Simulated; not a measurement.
# GaRhEu2, a composed functional: a self-consistent calculation at fixed positions

Program: an electronic-structure code (development build), plane waves with its own PAW datasets. The cell is a known structure type with other elements put in, then strained and with its atoms displaced. It was generated, and needn't be a real material.

## Input

Lengths are in Å, energies in eV and positions fractional. Keys for the starting density, mixing and convergence are left out.

```yaml
crystal:
  lattice:
    - [0.010686, 3.810991, 3.449879]
    - [3.62306, -0.015147, 3.475712]
    - [3.566147, 3.779912, 0.041765]
  atoms:
    - { symbol: Ga, position: [0.987244, 0.982267, 0.00742] }
    - { symbol: Rh, position: [0.729002, 0.718196, 0.765426] }
    - { symbol: Eu, position: [0.225105, 0.264238, 0.229069] }
    - { symbol: Eu, position: [0.511536, 0.498518, 0.47041] }
kpoints:
  mp_grid: { grid: [4, 4, 5], shift: [0.5, 0.5, 0.5] }
magnetization:
  spin_polarized: false
scf:
  occupations: { method: fermi_dirac, width: 0.0401 }
  lower_state_search: "off"
hamiltonian:
  pseudopotentials: { kind: paw }
  xc: { exchange: b88, correlation: none }
basis:
  ecutwfc: 420
```

## Result

- Free energy: -27489.6626 eV per cell, -6872.4157 eV per atom (its zero depends on the PAW datasets)
- Energy extrapolated to zero smearing: -27489.6207 eV per cell
- Valence electrons: 64
- k-points at the start of the run: 40
- Spin: not polarised

Electrons near each atom are the smooth valence density's integral over a sphere (radii in Å: Ga 1.40, Rh 1.40, Eu 1.40). The spheres may overlap, only waves up to 11 Å⁻¹ are summed, and the values aren't ionic charges.

| Atom | Electrons |
|---|---|
| Ga 1 | 11.89 |
| Rh 2 | 16.03 |
| Eu 3 | 14.89 |
| Eu 4 | 14.89 |

Long-wave Fourier components of the smooth valence density, as its integral over the cell times exp(-iG·r), in electrons:

| h k l | d, Å | Re | Im |
|---|---|---|---|
| 0 1 0 | 4.198 | -5.49 | 1.99 |
| 1 1 1 | 4.177 | -0.95 | -0.98 |
| 1 0 0 | 4.154 | -1.45 | 2.92 |
| 0 0 1 | 4.109 | 1.52 | -1.54 |
| 1 0 1 | 3.803 | -2.05 | -2.10 |
| 0 1 1 | 3.588 | -2.44 | 1.10 |
| 1 1 0 | 3.441 | -1.66 | -3.44 |
| 1 -1 0 | 2.627 | 34.3 | 0.45 |
| 1 1 2 | 2.594 | 33.2 | 7.31 |
| 2 1 1 | 2.558 | 32.4 | 8.37 |
| 0 1 -1 | 2.546 | 32.8 | 0.76 |
| 1 2 1 | 2.508 | 31.9 | 7.77 |
| 1 0 -1 | 2.460 | 31.8 | 1.22 |
| 1 -1 1 | 2.268 | 4.46 | -0.14 |

This state isn't known to be the ground state.
